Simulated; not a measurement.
# Rb4W10, r2SCAN: a self-consistent calculation at fixed positions

Program: an electronic-structure code (development build), plane waves with its own PAW datasets. The cell is a known structure type with other elements put in, at an estimated volume. It was generated, and needn't be a real material.

## Input

Lengths are in Å, energies in eV and positions fractional. Keys for the starting density, mixing and convergence are left out.

```yaml
crystal:
  lattice:
    - [5.46631728, 0.0, 0.0]
    - [0.0, 5.46631728, 0.0]
    - [0.0, 0.0, 10.67701643]
  atoms:
    - { symbol: Rb, position: [0.25, 0.25, 0.3509] }
    - { symbol: Rb, position: [0.25, 0.25, 0.8509] }
    - { symbol: Rb, position: [0.75, 0.75, 0.6491] }
    - { symbol: Rb, position: [0.75, 0.75, 0.1491] }
    - { symbol: W, position: [0.25, 0.50693, 0.10307] }
    - { symbol: W, position: [0.99307, 0.25, 0.60307] }
    - { symbol: W, position: [0.25, 0.99307, 0.10307] }
    - { symbol: W, position: [0.50693, 0.25, 0.60307] }
    - { symbol: W, position: [0.75, 0.49307, 0.89693] }
    - { symbol: W, position: [0.49307, 0.75, 0.39693] }
    - { symbol: W, position: [0.75, 0.00693, 0.89693] }
    - { symbol: W, position: [0.00693, 0.75, 0.39693] }
    - { symbol: W, position: [0.75, 0.25, 0.25] }
    - { symbol: W, position: [0.25, 0.75, 0.75] }
kpoints:
  mp_grid: { grid: [4, 4, 2], shift: [0.5, 0.5, 0.5] }
magnetization:
  spin_polarized: false
scf:
  occupations: { method: methfessel_paxton, width: 0.0141 }
  lower_state_search: "off"
hamiltonian:
  pseudopotentials: { kind: paw }
  xc: r2scan
basis:
  ecutwfc: 500
```

## Result

- Free energy: -117034.5832 eV per cell, -8359.6131 eV per atom (its zero depends on the PAW datasets)
- Energy extrapolated to zero smearing: -117034.5830 eV per cell
- Valence electrons: 176
- k-points at the start of the run: 3
- Spin: not polarised

Electrons near each atom are the smooth valence density's integral over a sphere (radii in Å: Rb 1.40, W 1.40). The spheres may overlap, only waves up to 11 Å⁻¹ are summed, and the values aren't ionic charges.

| Atom | Electrons |
|---|---|
| Rb 1 | 7.83 |
| Rb 2 | 7.83 |
| Rb 3 | 7.83 |
| Rb 4 | 7.83 |
| W 5 | 12.13 |
| W 6 | 12.13 |
| W 7 | 12.13 |
| W 8 | 12.13 |
| W 9 | 12.13 |
| W 10 | 12.13 |
| W 11 | 12.13 |
| W 12 | 12.13 |
| W 13 | 11.95 |
| W 14 | 11.95 |

Long-wave Fourier components of the smooth valence density, as its integral over the cell times exp(-iG·r), in electrons:

| h k l | d, Å | Re | Im |
|---|---|---|---|
| 0 0 2 | 5.338 | -6.07 | 0.00 |
| 0 1 1 | 4.866 | 5.62 | 0.00 |
| 0 1 -1 | 4.866 | -5.62 | 0.00 |
| 1 0 1 | 4.866 | -5.62 | 0.00 |
| 1 0 -1 | 4.866 | 5.62 | 0.00 |
| 1 1 0 | 3.865 | 0.28 | 0.00 |
| 1 -1 0 | 3.865 | -0.28 | 0.00 |
| 0 1 2 | 3.819 | -13.4 | 0.00 |
| 0 1 -2 | 3.819 | 13.4 | 0.00 |
| 1 0 2 | 3.819 | -13.4 | 0.00 |
| 1 0 -2 | 3.819 | 13.4 | 0.00 |
| 1 1 2 | 3.131 | -9.17 | 0.00 |
| 1 1 -2 | 3.131 | -9.17 | 0.00 |
| 1 -1 2 | 3.131 | 9.17 | 0.00 |

This state isn't known to be the ground state.
